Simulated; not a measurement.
# V4O12Mg2, PBE +U: a self-consistent calculation at fixed positions

Program: an electronic-structure code (development build), plane waves with its own PAW datasets. The cell matches entry 1522587 of the Crystallography Open Database, at 1.005 times its volume per atom.

## Input

Lengths are in Å, energies in eV and positions fractional. Keys for the starting density, mixing and convergence are left out.

```yaml
crystal:
  lattice:
    - [7.14845255, 1.75408013, -6.26194586]
    - [4.64766121, -1.75408013, 0.0]
    - [2.14686986, 1.75408013, 6.26194586]
  atoms:
    - { symbol: V, position: [0.23077, 0.80514, 0.57437] }
    - { symbol: V, position: [0.73077, 0.80514, 0.07437] }
    - { symbol: V, position: [0.26923, 0.19486, 0.92563] }
    - { symbol: V, position: [0.76923, 0.19486, 0.42563] }
    - { symbol: O, position: [0.34215, 0.9607, 0.61855] }
    - { symbol: O, position: [0.84215, 0.9607, 0.11855] }
    - { symbol: O, position: [0.15785, 0.0393, 0.88145] }
    - { symbol: O, position: [0.65785, 0.0393, 0.38145] }
    - { symbol: Mg, position: [0.0, 0.0, 0.0] }
    - { symbol: Mg, position: [0.5, 0.0, 0.5] }
    - { symbol: O, position: [0.0639, 0.693, 0.6291] }
    - { symbol: O, position: [0.5639, 0.693, 0.1291] }
    - { symbol: O, position: [0.4361, 0.307, 0.8709] }
    - { symbol: O, position: [0.9361, 0.307, 0.3709] }
    - { symbol: O, position: [0.2692, 0.6517, 0.3825] }
    - { symbol: O, position: [0.7692, 0.6517, 0.8825] }
    - { symbol: O, position: [0.2308, 0.3483, 0.1175] }
    - { symbol: O, position: [0.7308, 0.3483, 0.6175] }
kpoints:
  mp_grid: { grid: [3, 6, 4], shift: [0.5, 0.0, 0.0] }
magnetization:
  spin_polarized: false
scf:
  occupations: { method: methfessel_paxton, width: 0.0323 }
hamiltonian:
  pseudopotentials: { kind: paw }
  xc: pbe
  hubbard:
    projectors: atomic
    sites: [{ species: V, l: d, u: 6.55, j: 0.73 }]
basis:
  ecutwfc: 420
```

## Result

- Free energy: -22292.2215 eV per cell, -1238.4568 eV per atom (its zero depends on the PAW datasets)
- Energy extrapolated to zero smearing: -22292.2215 eV per cell
- Valence electrons: 144
- k-points at the start of the run: 38
- Spin: not polarised

Electrons near each atom are the smooth valence density's integral over a sphere (radii in Å: V 1.40, O 0.95, Mg 1.40). The spheres may overlap, only waves up to 11 Å⁻¹ are summed, and the values aren't ionic charges.

| Atom | Electrons |
|---|---|
| V 1 | 14.36 |
| V 2 | 14.36 |
| V 3 | 14.36 |
| V 4 | 14.36 |
| O 5 | 5.73 |
| O 6 | 5.73 |
| O 7 | 5.73 |
| O 8 | 5.73 |
| Mg 9 | 9.31 |
| Mg 10 | 9.31 |
| O 11 | 5.78 |
| O 12 | 5.78 |
| O 13 | 5.78 |
| O 14 | 5.78 |
| O 15 | 5.74 |
| O 16 | 5.74 |
| O 17 | 5.74 |
| O 18 | 5.74 |

Eigenvalues of the Hubbard occupation matrices (for one spin):

- V 1 3d: 0.37 0.42 0.44 0.54 0.55
- V 2 3d: 0.37 0.42 0.44 0.54 0.55
- V 3 3d: 0.37 0.42 0.44 0.54 0.55
- V 4 3d: 0.37 0.42 0.44 0.54 0.55

Long-wave Fourier components of the smooth valence density, as its integral over the cell times exp(-iG·r), in electrons:

| h k l | d, Å | Re | Im |
|---|---|---|---|
| 1 0 -1 | 6.262 | -14.7 | 0.00 |
| 2 1 0 | 4.396 | 15.8 | 0.00 |
| 1 1 1 | 4.316 | -18.6 | 0.00 |
| 0 1 0 | 3.250 | 26.8 | 0.00 |
| 1 0 1 | 3.250 | 26.8 | 0.00 |
| 3 1 -1 | 3.150 | 47.2 | 0.00 |
| 2 0 -2 | 3.131 | -0.86 | 0.00 |
| 1 1 -1 | 3.065 | -30.1 | 0.00 |
| 2 0 0 | 3.065 | -30.1 | 0.00 |
| 0 1 2 | 3.062 | 53.2 | 0.00 |
| 1 -1 -1 | 2.733 | 34.0 | 0.00 |
| 0 0 2 | 2.733 | 34.0 | 0.00 |
| 2 1 -2 | 2.431 | -7.20 | 0.00 |
| 3 0 -1 | 2.431 | -7.20 | 0.00 |

This state isn't known to be the ground state.
